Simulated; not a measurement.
# BRb, PBE: a self-consistent calculation at fixed positions

Program: an electronic-structure code (development build), plane waves with its own PAW datasets. The system is an isolated atom, molecule or cluster in a periodic box.

## Input

Lengths are in Å, energies in eV and positions fractional. Keys for the starting density, mixing and convergence are left out.

```yaml
crystal:
  lattice:
    - [7.091948, 0.0, 0.0]
    - [0.0, 8.075573, 0.0]
    - [0.0, 0.0, 8.140154]
  atoms:
    - { symbol: B, position: [0.912638, 0.126599, 0.68383] }
    - { symbol: Rb, position: [0.157527, 0.445331, 0.898509] }
kpoints:
  mp_grid: { grid: [1, 1, 1], shift: [0.0, 0.0, 0.0] }
magnetization:
  spin_polarized: false
scf:
  occupations: { method: fermi_dirac }
  lower_state_search: "off"
hamiltonian:
  pseudopotentials: { kind: paw }
  xc: pbe
basis:
  ecutwfc: 420
```

## Result

- Free energy: -3417.0835 eV per cell, -1708.5418 eV per atom (its zero depends on the PAW datasets)
- Energy extrapolated to zero smearing: -3416.9290 eV per cell
- Valence electrons: 12
- k-points at the start of the run: 1
- Spin: not polarised

Electrons near each atom are the smooth valence density's integral over a sphere (radii in Å: B 1.15, Rb 1.40). The spheres may overlap, only waves up to 11 Å⁻¹ are summed, and the values aren't ionic charges.

| Atom | Electrons |
|---|---|
| B 1 | 1.95 |
| Rb 2 | 7.42 |

Long-wave Fourier components of the smooth valence density, as its integral over the cell times exp(-iG·r), in electrons:

| h k l | d, Å | Re | Im |
|---|---|---|---|
| 0 0 1 | 8.140 | 5.03 | 7.16 |
| 0 1 0 | 8.076 | -5.22 | -4.65 |
| 1 0 0 | 7.092 | 6.38 | -4.67 |
| 0 1 1 | 5.733 | -2.85 | -3.49 |
| 0 1 -1 | 5.733 | -8.91 | 1.11 |
| 1 0 1 | 5.347 | 4.28 | -0.90 |
| 1 0 -1 | 5.347 | -0.05 | -9.01 |
| 1 1 0 | 5.329 | -3.01 | 3.32 |
| 1 -1 0 | 5.329 | -1.02 | 8.76 |
| 1 1 1 | 4.458 | -6.19 | 1.92 |
| 1 1 -1 | 4.458 | -2.98 | 4.12 |
| 1 -1 1 | 4.458 | -6.67 | 3.47 |
| 1 -1 -1 | 4.458 | 3.99 | 4.30 |
| 0 0 2 | 4.070 | 0.44 | 4.08 |

This state isn't known to be the ground state.
